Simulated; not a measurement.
# Nb2S4, a composed functional: a self-consistent calculation at fixed positions

Program: an electronic-structure code (development build), plane waves with its own PAW datasets. The cell is strained, with displaced atoms. It was generated, and needn't be a real material.

## Input

Lengths are in Å, energies in eV and positions fractional. Keys for the starting density, mixing and convergence are left out.

```yaml
crystal:
  lattice:
    - [5.171908, 3.00167, -0.150608]
    - [-1.714097, 2.98457, 0.017627]
    - [3.296953, -0.040432, 5.89535]
  atoms:
    - { symbol: Nb, position: [0.029471, 0.013064, 0.990616] }
    - { symbol: Nb, position: [0.510934, 0.50311, 0.982594] }
    - { symbol: S, position: [0.019207, 0.596075, 0.245104] }
    - { symbol: S, position: [0.529504, 0.084452, 0.240635] }
    - { symbol: S, position: [0.453497, 0.88895, 0.731237] }
    - { symbol: S, position: [0.920993, 0.394629, 0.71114] }
kpoints:
  mp_grid: { grid: [2, 4, 2], shift: [0, 0, 0] }
magnetization:
  spin_polarized: false
scf:
  occupations: { method: fermi_dirac }
hamiltonian:
  pseudopotentials: { kind: paw }
  xc: { exchange: pbe, correlation: pbe, exx: { coeff: 0.175 } }
basis:
  ecutwfc: 420
```

## Result

The hybrid ran on the mesh above. Its free energy and density were then corrected to a 4×5×3 mesh, by adding the change that a PBE run showed between the two meshes.

- Free energy: -12722.3763 eV per cell, -2120.3961 eV per atom (its zero depends on the PAW datasets)
- Valence electrons: 50
- k-points at the start of the run: 12
- Spin: not polarised

Electrons near each atom are the smooth valence density's integral over a sphere (radii in Å: Nb 1.40, S 1.32). The spheres may overlap, only waves up to 11 Å⁻¹ are summed, and the values aren't ionic charges.

| Atom | Electrons |
|---|---|
| Nb 1 | 11.30 |
| Nb 2 | 11.39 |
| S 3 | 5.45 |
| S 4 | 5.40 |
| S 5 | 5.44 |
| S 6 | 5.31 |

Long-wave Fourier components of the smooth valence density, as the integral over the cell of the density times exp(-iG·r), in electrons:

| h k l | d, Å | Re | Im |
|---|---|---|---|
| 0 0 1 | 5.973 | 19.9 | 1.64 |
| 1 0 0 | 5.455 | -0.52 | -0.03 |
| 1 0 1 | 5.239 | -1.19 | -2.48 |
| 1 0 -1 | 3.393 | -0.17 | -0.36 |
| 0 1 0 | 3.316 | 0.07 | -0.22 |
| 0 1 -1 | 3.298 | 0.33 | 0.27 |
| 1 0 2 | 3.239 | 0.94 | -2.70 |
| 1 1 0 | 2.989 | 6.69 | -3.56 |
| 2 0 1 | 2.987 | 7.55 | -4.49 |
| 0 0 2 | 2.987 | 3.07 | -0.10 |
| 1 -1 1 | 2.976 | 10.4 | -0.34 |
| 2 0 0 | 2.727 | 18.5 | -1.34 |
| 1 -1 0 | 2.701 | 3.76 | -1.43 |
| 1 1 -1 | 2.690 | 4.98 | -3.56 |

This state isn't known to be the ground state.
